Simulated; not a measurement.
# InHg, r2SCAN: a self-consistent calculation at fixed positions

Program: an electronic-structure code (development build), plane waves with its own PAW datasets. The cell matches entry 2300552 of the Crystallography Open Database, at 1.009 times its volume per atom.

## Input

Lengths are in Å, energies in eV and positions fractional. Keys for the starting density, mixing and convergence are left out.

```yaml
crystal:
  lattice:
    - [1.801611, 3.120478, 0.0]
    - [-1.801611, 3.120478, 0.0]
    - [0.0, -2.080319, 4.370943]
  atoms:
    - { symbol: In, position: [0.5, 0.5, 0.5] }
    - { symbol: Hg, position: [0.0, 0.0, 0.0] }
kpoints:
  mp_grid: { grid: [6, 6, 4], shift: [0.0, 0.0, 0.0] }
magnetization:
  spin_polarized: false
scf:
  occupations: { method: fermi_dirac }
  lower_state_search: "off"
hamiltonian:
  pseudopotentials: { kind: paw }
  xc: r2scan
basis:
  ecutwfc: 500
```

## Result

- Free energy: -19439.7110 eV per cell, -9719.8555 eV per atom (its zero depends on the PAW datasets)
- Energy extrapolated to zero smearing: -19439.7021 eV per cell
- Valence electrons: 33
- k-points at the start of the run: 47
- Spin: not polarised

Electrons near each atom are the smooth valence density's integral over a sphere (radii in Å: In 1.40, Hg 1.40). The spheres may overlap, only waves up to 11 Å⁻¹ are summed, and the values aren't ionic charges.

| Atom | Electrons |
|---|---|
| In 1 | 11.39 |
| Hg 2 | 18.63 |

Long-wave Fourier components of the smooth valence density, as its integral over the cell times exp(-iG·r), in electrons:

| h k l | d, Å | Re | Im |
|---|---|---|---|
| 0 0 1 | 4.371 | 6.07 | 0.00 |
| 1 0 0 | 3.036 | 5.02 | 0.00 |
| 1 1 -1 | 3.036 | 5.01 | 0.00 |
| 0 1 0 | 3.036 | 5.02 | 0.00 |
| 1 0 -1 | 2.818 | 19.0 | 0.00 |
| 1 1 0 | 2.818 | 19.0 | 0.00 |
| 0 1 -1 | 2.818 | 19.0 | 0.00 |
| 1 0 1 | 2.260 | 14.8 | 0.00 |
| 0 1 1 | 2.260 | 14.8 | 0.00 |
| 1 1 -2 | 2.260 | 14.8 | 0.00 |
| 0 0 2 | 2.186 | 14.1 | 0.00 |
| 0 1 -2 | 2.008 | 3.00 | 0.00 |
| 1 0 -2 | 2.008 | 3.00 | 0.00 |
| 1 1 1 | 2.008 | 3.00 | 0.00 |

This state isn't known to be the ground state.
